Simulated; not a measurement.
# Cd2Ge2Li4S8, r2SCAN: a self-consistent calculation at fixed positions

Program: an electronic-structure code (development build), plane waves with its own PAW datasets. The cell is disordered. It was generated, and needn't be a real material.

## Input

Lengths are in Å, energies in eV and positions fractional. Keys for the starting density, mixing and convergence are left out.

```yaml
crystal:
  lattice:
    - [7.133174, -2.385842, -0.876353]
    - [-0.033048, 7.513261, 0.525778]
    - [-1.124372, -0.52993, 7.097572]
  atoms:
    - { symbol: Cd, position: [0.73516, 0.303039, 0.16297] }
    - { symbol: Cd, position: [0.830406, 0.024535, 0.490827] }
    - { symbol: Ge, position: [0.268341, 0.374935, 0.664296] }
    - { symbol: Ge, position: [0.068709, 0.493144, 0.916918] }
    - { symbol: Li, position: [0.652434, 0.327634, 0.714571] }
    - { symbol: Li, position: [0.116643, 0.619575, 0.393319] }
    - { symbol: Li, position: [0.844812, 0.726329, 0.024693] }
    - { symbol: Li, position: [0.542859, 0.594003, 0.260046] }
    - { symbol: S, position: [0.886209, 0.101308, 0.91215] }
    - { symbol: S, position: [0.127788, 0.166855, 0.268144] }
    - { symbol: S, position: [0.497571, 0.958957, 0.851481] }
    - { symbol: S, position: [0.290805, 0.150967, 0.97442] }
    - { symbol: S, position: [0.104909, 0.84123, 0.713965] }
    - { symbol: S, position: [0.582052, 0.701779, 0.655685] }
    - { symbol: S, position: [0.371415, 0.004684, 0.477356] }
    - { symbol: S, position: [0.316989, 0.831695, 0.130084] }
kpoints:
  mp_grid: { grid: [3, 3, 3], shift: [0.0, 0.0, 0.5] }
magnetization:
  spin_polarized: false
scf:
  occupations: { method: gaussian, width: 0.2141 }
  lower_state_search: "off"
hamiltonian:
  pseudopotentials: { kind: paw }
  xc: r2scan
basis:
  ecutwfc: 500
```

## Result

- Free energy: -33205.8703 eV per cell, -2075.3669 eV per atom (its zero depends on the PAW datasets)
- Energy extrapolated to zero smearing: -33205.8015 eV per cell
- Valence electrons: 128
- k-points at the start of the run: 14
- Spin: not polarised

Electrons near each atom are the smooth valence density's integral over a sphere (radii in Å: Cd 1.40, Ge 1.40, Li 1.40, S 1.32). The spheres may overlap, only waves up to 11 Å⁻¹ are summed, and the values aren't ionic charges.

| Atom | Electrons |
|---|---|
| Cd 1 | 18.57 |
| Cd 2 | 18.48 |
| Ge 3 | 12.45 |
| Ge 4 | 12.46 |
| Li 5 | 2.35 |
| Li 6 | 2.32 |
| Li 7 | 2.31 |
| Li 8 | 2.27 |
| S 9 | 5.08 |
| S 10 | 4.99 |
| S 11 | 4.97 |
| S 12 | 4.98 |
| S 13 | 5.03 |
| S 14 | 5.08 |
| S 15 | 4.95 |
| S 16 | 5.07 |

Long-wave Fourier components of the smooth valence density, as the integral over the cell of the density times exp(-iG·r), in electrons:

| h k l | d, Å | Re | Im |
|---|---|---|---|
| 0 1 0 | 7.091 | 8.42 | -23.1 |
| 0 0 1 | 6.971 | 1.86 | 6.11 |
| 1 0 0 | 6.925 | 11.7 | 4.86 |
| 1 -1 0 | 6.084 | -11.7 | 17.4 |
| 1 0 -1 | 5.684 | -16.2 | -5.12 |
| 0 1 -1 | 5.208 | -9.92 | -0.94 |
| 1 -1 -1 | 4.957 | -13.4 | -29.6 |
| 0 1 1 | 4.764 | -28.0 | -10.5 |
| 1 0 1 | 4.389 | 22.1 | -1.24 |
| 1 1 0 | 4.285 | 7.44 | 9.15 |
| 1 -1 1 | 4.285 | -35.9 | -3.43 |
| 1 1 -1 | 4.050 | 8.37 | 7.81 |
| 1 -2 0 | 3.703 | 7.02 | 2.41 |
| 2 -1 0 | 3.631 | -6.17 | 1.72 |

This state isn't known to be the ground state.
